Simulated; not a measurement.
# LaF11Zr2Pt, r2SCAN: a self-consistent calculation at fixed positions

Program: an electronic-structure code (development build), plane waves with its own PAW datasets. The cell is a known structure type with other elements put in, at an estimated volume. It was generated, and needn't be a real material.

## Input

Lengths are in Å, energies in eV and positions fractional. Keys for the starting density, mixing and convergence are left out.

```yaml
crystal:
  lattice:
    - [5.919532, -2.03709, 5.096084]
    - [-0.823282, 5.872851, 0.0]
    - [-2.244144, -2.03709, 5.096084]
  atoms:
    - { symbol: La, position: [0.0, 0.0, 0.0] }
    - { symbol: F, position: [0.3479, 0.7396, 0.2608] }
    - { symbol: F, position: [0.6521, 0.2604, 0.7392] }
    - { symbol: F, position: [0.5, 0.5, 0.5] }
    - { symbol: F, position: [0.6985, 0.2033, 0.2204] }
    - { symbol: F, position: [0.3015, 0.7967, 0.7796] }
    - { symbol: Zr, position: [0.2313, 0.4993, 0.5007] }
    - { symbol: Zr, position: [0.7687, 0.5007, 0.4993] }
    - { symbol: Pt, position: [0.5, 0.0, 0.0] }
    - { symbol: F, position: [0.9998, 0.3344, 0.3351] }
    - { symbol: F, position: [0.0002, 0.6656, 0.6649] }
    - { symbol: F, position: [0.3011, 0.2207, 0.2026] }
    - { symbol: F, position: [0.6989, 0.7793, 0.7974] }
    - { symbol: F, position: [0.1098, 0.2662, 0.7336] }
    - { symbol: F, position: [0.8902, 0.7338, 0.2664] }
kpoints:
  mp_grid: { grid: [3, 4, 4], shift: [0.5, 0.0, 0.0] }
magnetization:
  spin_polarized: false
scf:
  occupations: { method: fermi_dirac }
  lower_state_search: "off"
hamiltonian:
  pseudopotentials: { kind: paw }
  xc: r2scan
basis:
  ecutwfc: 500
```

## Result

- Free energy: -36115.3183 eV per cell, -2407.6879 eV per atom (its zero depends on the PAW datasets)
- Energy extrapolated to zero smearing: -36115.1369 eV per cell
- Valence electrons: 130
- k-points at the start of the run: 26
- Spin: not polarised

Electrons near each atom are the smooth valence density's integral over a sphere (radii in Å: La 1.40, F 0.96, Zr 1.40, Pt 1.40). The spheres may overlap, only waves up to 11 Å⁻¹ are summed, and the values aren't ionic charges.

| Atom | Electrons |
|---|---|
| La 1 | 8.14 |
| F 2 | 6.74 |
| F 3 | 6.74 |
| F 4 | 6.76 |
| F 5 | 6.75 |
| F 6 | 6.75 |
| Zr 7 | 10.19 |
| Zr 8 | 10.19 |
| Pt 9 | 16.84 |
| F 10 | 6.81 |
| F 11 | 6.81 |
| F 12 | 6.75 |
| F 13 | 6.75 |
| F 14 | 6.81 |
| F 15 | 6.81 |

Long-wave Fourier components of the smooth valence density, as its integral over the cell times exp(-iG·r), in electrons:

| h k l | d, Å | Re | Im |
|---|---|---|---|
| 1 0 0 | 7.255 | -4.77 | 0.00 |
| 0 1 0 | 5.453 | -4.47 | 0.00 |
| 0 0 1 | 5.452 | -4.49 | 0.00 |
| 1 -1 0 | 5.097 | -14.4 | 0.00 |
| 1 0 1 | 5.096 | -14.5 | 0.00 |
| 1 -1 1 | 4.692 | -7.48 | 0.00 |
| 0 1 -1 | 4.277 | 54.8 | 0.00 |
| 1 1 0 | 3.871 | -9.61 | 0.00 |
| 1 0 -1 | 3.870 | -9.69 | 0.00 |
| 2 -1 1 | 3.672 | -0.46 | 0.00 |
| 2 0 0 | 3.628 | 1.43 | 0.00 |
| 0 1 1 | 3.539 | 34.0 | 0.00 |
| 2 -1 0 | 3.506 | 36.8 | 0.00 |
| 2 0 1 | 3.506 | 36.6 | 0.00 |

This state isn't known to be the ground state.
